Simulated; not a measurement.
# Sb2Au2K2O6, r2SCAN: a self-consistent calculation at fixed positions

Program: an electronic-structure code (development build), plane waves with its own PAW datasets. The cell is a known structure type with other elements put in, then strained and with its atoms displaced. It was generated, and needn't be a real material.

## Input

Lengths are in Å, energies in eV and positions fractional. Keys for the starting density, mixing and convergence are left out.

```yaml
crystal:
  lattice:
    - [0.038557, 3.936013, 0.075798]
    - [6.750197, -1.903783, -0.055711]
    - [1.930113, -0.119057, -7.329544]
  atoms:
    - { symbol: Sb, position: [0.643132, 0.30406, 0.928334] }
    - { symbol: Sb, position: [0.345835, 0.701826, 0.075875] }
    - { symbol: Au, position: [0.007249, 0.022084, 0.216967] }
    - { symbol: Au, position: [0.989876, 0.978968, 0.800431] }
    - { symbol: K, position: [0.365783, 0.71312, 0.552903] }
    - { symbol: K, position: [0.632496, 0.282241, 0.440834] }
    - { symbol: O, position: [0.833806, 0.662823, 0.866791] }
    - { symbol: O, position: [0.179581, 0.32961, 0.134067] }
    - { symbol: O, position: [0.49083, 0.985746, 0.81038] }
    - { symbol: O, position: [0.512163, 0.003848, 0.189541] }
    - { symbol: O, position: [0.184038, 0.300265, 0.735049] }
    - { symbol: O, position: [0.847336, 0.683641, 0.280373] }
kpoints:
  mp_grid: { grid: [5, 3, 3], shift: [0.0, 0.5, 0.0] }
magnetization:
  spin_polarized: false
scf:
  occupations: { method: gaussian, width: 0.08 }
  lower_state_search: "off"
hamiltonian:
  pseudopotentials: { kind: paw }
  xc: r2scan
basis:
  ecutwfc: 500
```

## Result

- Free energy: -45814.0050 eV per cell, -3817.8337 eV per atom (its zero depends on the PAW datasets)
- Energy extrapolated to zero smearing: -45813.9963 eV per cell
- Valence electrons: 122
- k-points at the start of the run: 23
- Spin: not polarised

Electrons near each atom are the smooth valence density's integral over a sphere (radii in Å: Sb 1.40, Au 1.40, K 1.40, O 0.95). The spheres may overlap, only waves up to 11 Å⁻¹ are summed, and the values aren't ionic charges.

| Atom | Electrons |
|---|---|
| Sb 1 | 12.74 |
| Sb 2 | 12.71 |
| Au 3 | 18.28 |
| Au 4 | 18.30 |
| K 5 | 7.85 |
| K 6 | 7.85 |
| O 7 | 5.61 |
| O 8 | 5.62 |
| O 9 | 5.76 |
| O 10 | 5.76 |
| O 11 | 5.59 |
| O 12 | 5.55 |

Long-wave Fourier components of the smooth valence density, as its integral over the cell times exp(-iG·r), in electrons:

| h k l | d, Å | Re | Im |
|---|---|---|---|
| 0 0 1 | 7.320 | 28.3 | -1.04 |
| 0 1 0 | 6.540 | 23.5 | 0.04 |
| 0 1 1 | 5.655 | 9.17 | -0.51 |
| 0 1 -1 | 4.351 | 1.24 | -0.08 |
| 1 0 0 | 3.796 | 6.92 | -0.80 |
| 1 -1 0 | 3.738 | 10.3 | -1.12 |
| 0 0 2 | 3.660 | -20.1 | 3.54 |
| 0 1 2 | 3.616 | -22.5 | 2.14 |
| 1 -1 -1 | 3.487 | -2.83 | -1.35 |
| 1 0 1 | 3.424 | -0.62 | -1.30 |
| 0 2 1 | 3.321 | -7.68 | 1.48 |
| 1 0 -1 | 3.319 | 4.89 | 0.45 |
| 0 2 0 | 3.270 | -3.07 | -0.24 |
| 1 -1 1 | 3.190 | 6.18 | 0.64 |

This state isn't known to be the ground state.
